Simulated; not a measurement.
# Tb3Hg3PdH3Eu, r2SCAN: a self-consistent calculation at fixed positions

Program: an electronic-structure code (development build), plane waves with its own PAW datasets. The cell is a stack of two films. It was generated, and needn't be a real material.

## Input

Lengths are in Å, energies in eV and positions fractional. Keys for the starting density, mixing and convergence are left out.

```yaml
crystal:
  lattice:
    - [3.668083, -0.009914, -0.120806]
    - [0.009914, -3.787595, 0.016611]
    - [-0.495447, -0.068124, 14.426091]
  atoms:
    - { symbol: Tb, position: [0.839598, 0.51987, 0.169948] }
    - { symbol: Tb, position: [0.830398, 0.503011, 0.410875] }
    - { symbol: Tb, position: [0.847039, 0.493455, 0.643086] }
    - { symbol: Hg, position: [0.356841, 0.025454, 0.061025] }
    - { symbol: Hg, position: [0.344222, 0.017791, 0.295222] }
    - { symbol: Hg, position: [0.347269, 0.022689, 0.523528] }
    - { symbol: Pd, position: [0.842624, 0.926752, 0.896192] }
    - { symbol: H, position: [0.860504, 0.449146, 0.898331] }
    - { symbol: H, position: [0.352979, 0.959077, 0.898907] }
    - { symbol: H, position: [0.845278, 0.955486, 0.781453] }
    - { symbol: Eu, position: [0.33321, 0.450164, 0.772756] }
kpoints:
  mp_grid: { grid: [5, 5, 2], shift: [0.5, 0.5, 0.0] }
magnetization:
  spin_polarized: false
scf:
  occupations: { method: fermi_dirac, width: 0.012 }
  lower_state_search: standard
hamiltonian:
  pseudopotentials: { kind: paw }
  xc: r2scan
basis:
  ecutwfc: 500
```

## Result

- Free energy: -87146.5837 eV per cell, -7922.4167 eV per atom (its zero depends on the PAW datasets)
- Energy extrapolated to zero smearing: -87146.5811 eV per cell
- Valence electrons: 155
- k-points at the start of the run: 26
- Spin: not polarised

Electrons near each atom are the smooth valence density's integral over a sphere (radii in Å: Tb 1.40, Hg 1.40, Pd 1.40, H 0.66, Eu 1.40). The spheres may overlap, only waves up to 11 Å⁻¹ are summed, and the values aren't ionic charges.

| Atom | Electrons |
|---|---|
| Tb 1 | 16.82 |
| Tb 2 | 16.86 |
| Tb 3 | 17.16 |
| Hg 4 | 18.67 |
| Hg 5 | 18.78 |
| Hg 6 | 18.79 |
| Pd 7 | 17.54 |
| H 8 | 0.64 |
| H 9 | 0.66 |
| H 10 | 0.68 |
| Eu 11 | 15.07 |

Long-wave Fourier components of the smooth valence density, as its integral over the cell times exp(-iG·r), in electrons:

| h k l | d, Å | Re | Im |
|---|---|---|---|
| 0 0 1 | 14.402 | -6.82 | -5.58 |
| 0 0 2 | 7.201 | -0.68 | -1.48 |
| 0 0 3 | 4.801 | -7.63 | -1.76 |
| 0 1 0 | 3.787 | 5.20 | -2.08 |
| 0 1 1 | 3.671 | 15.9 | -6.13 |
| 1 0 0 | 3.662 | -2.06 | 0.47 |
| 0 1 -1 | 3.655 | 16.7 | 17.1 |
| 1 0 -1 | 3.607 | 4.72 | -4.57 |
| 0 0 4 | 3.600 | -9.81 | -6.26 |
| 1 0 1 | 3.493 | -3.64 | 6.56 |
| 0 1 2 | 3.365 | 22.0 | 15.5 |
| 1 0 -2 | 3.356 | 0.13 | -3.31 |
| 0 1 -2 | 3.339 | 32.3 | -12.2 |
| 1 0 2 | 3.179 | -6.50 | 1.22 |

This state isn't known to be the ground state.
